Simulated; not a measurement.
# S8Lu4Cu3Pt, a composed functional: a self-consistent calculation at fixed positions

Program: an electronic-structure code (development build), plane waves with its own PAW datasets. The cell is a crystal's, with a point defect. It was generated, and needn't be a real material.

## Input

Lengths are in Å, energies in eV and positions fractional. Keys for the starting density, mixing and convergence are left out.

```yaml
crystal:
  lattice:
    - [13.379304, 0.002236, 0.053112]
    - [0.000665, 3.952539, -0.029807]
    - [0.025209, -0.047578, 6.372695]
  atoms:
    - { symbol: S, position: [0.464446, 0.260637, 0.758063] }
    - { symbol: S, position: [0.038285, 0.762364, 0.258449] }
    - { symbol: S, position: [0.961248, 0.248365, 0.73576] }
    - { symbol: S, position: [0.539111, 0.756157, 0.229349] }
    - { symbol: S, position: [0.290185, 0.254086, 0.231565] }
    - { symbol: S, position: [0.205149, 0.770181, 0.719054] }
    - { symbol: S, position: [0.792399, 0.249198, 0.276498] }
    - { symbol: S, position: [0.708796, 0.756758, 0.770046] }
    - { symbol: Lu, position: [0.133752, 0.25551, 0.495116] }
    - { symbol: Lu, position: [0.35968, 0.755393, 0.983228] }
    - { symbol: Lu, position: [0.631393, 0.241298, 0.001445] }
    - { symbol: Lu, position: [0.865248, 0.756356, 0.504772] }
    - { symbol: Cu, position: [0.442677, 0.273663, 0.391268] }
    - { symbol: Cu, position: [0.057608, 0.739028, 0.887476] }
    - { symbol: Pt, position: [0.944346, 0.259626, 0.095215] }
    - { symbol: Cu, position: [0.549432, 0.746853, 0.601462] }
kpoints:
  mp_grid: { grid: [2, 5, 3], shift: [0.0, 0.0, 0.0] }
magnetization:
  spin_polarized: false
scf:
  occupations: { method: fermi_dirac }
  lower_state_search: "off"
hamiltonian:
  pseudopotentials: { kind: paw }
  xc: { exchange: rpbe, correlation: pbe }
basis:
  ecutwfc: 420
```

## Result

- Free energy: -98670.5129 eV per cell, -6166.9071 eV per atom (its zero depends on the PAW datasets)
- Energy extrapolated to zero smearing: -98670.4136 eV per cell
- Valence electrons: 223
- k-points at the start of the run: 16
- Spin: not polarised

Electrons near each atom are the smooth valence density's integral over a sphere (radii in Å: S 1.32, Lu 1.40, Cu 1.40, Pt 1.40). The spheres may overlap, only waves up to 11 Å⁻¹ are summed, and the values aren't ionic charges.

| Atom | Electrons |
|---|---|
| S 1 | 5.48 |
| S 2 | 5.46 |
| S 3 | 5.57 |
| S 4 | 5.45 |
| S 5 | 5.47 |
| S 6 | 5.53 |
| S 7 | 5.53 |
| S 8 | 5.45 |
| Lu 9 | 22.85 |
| Lu 10 | 22.75 |
| Lu 11 | 22.80 |
| Lu 12 | 22.84 |
| Cu 13 | 18.50 |
| Cu 14 | 18.57 |
| Pt 15 | 17.07 |
| Cu 16 | 18.48 |

Long-wave Fourier components of the smooth valence density, as its integral over the cell times exp(-iG·r), in electrons:

| h k l | d, Å | Re | Im |
|---|---|---|---|
| 1 0 0 | 13.379 | -0.79 | -2.11 |
| 2 0 0 | 6.689 | 42.5 | -0.81 |
| 0 0 1 | 6.372 | -1.89 | 4.01 |
| 1 0 1 | 5.771 | -9.10 | 1.06 |
| 1 0 -1 | 5.735 | -10.3 | -1.83 |
| 2 0 1 | 4.632 | 20.2 | -0.20 |
| 2 0 -1 | 4.596 | -24.8 | -4.07 |
| 3 0 0 | 4.460 | -2.87 | -1.06 |
| 0 1 0 | 3.952 | -1.97 | 2.99 |
| 1 1 0 | 3.791 | 0.02 | 5.04 |
| 1 -1 0 | 3.790 | 0.42 | -0.96 |
| 3 0 1 | 3.667 | 86.7 | 3.88 |
| 3 0 -1 | 3.640 | 87.3 | 0.53 |
| 2 1 0 | 3.403 | -27.2 | 0.35 |

This state isn't known to be the ground state.
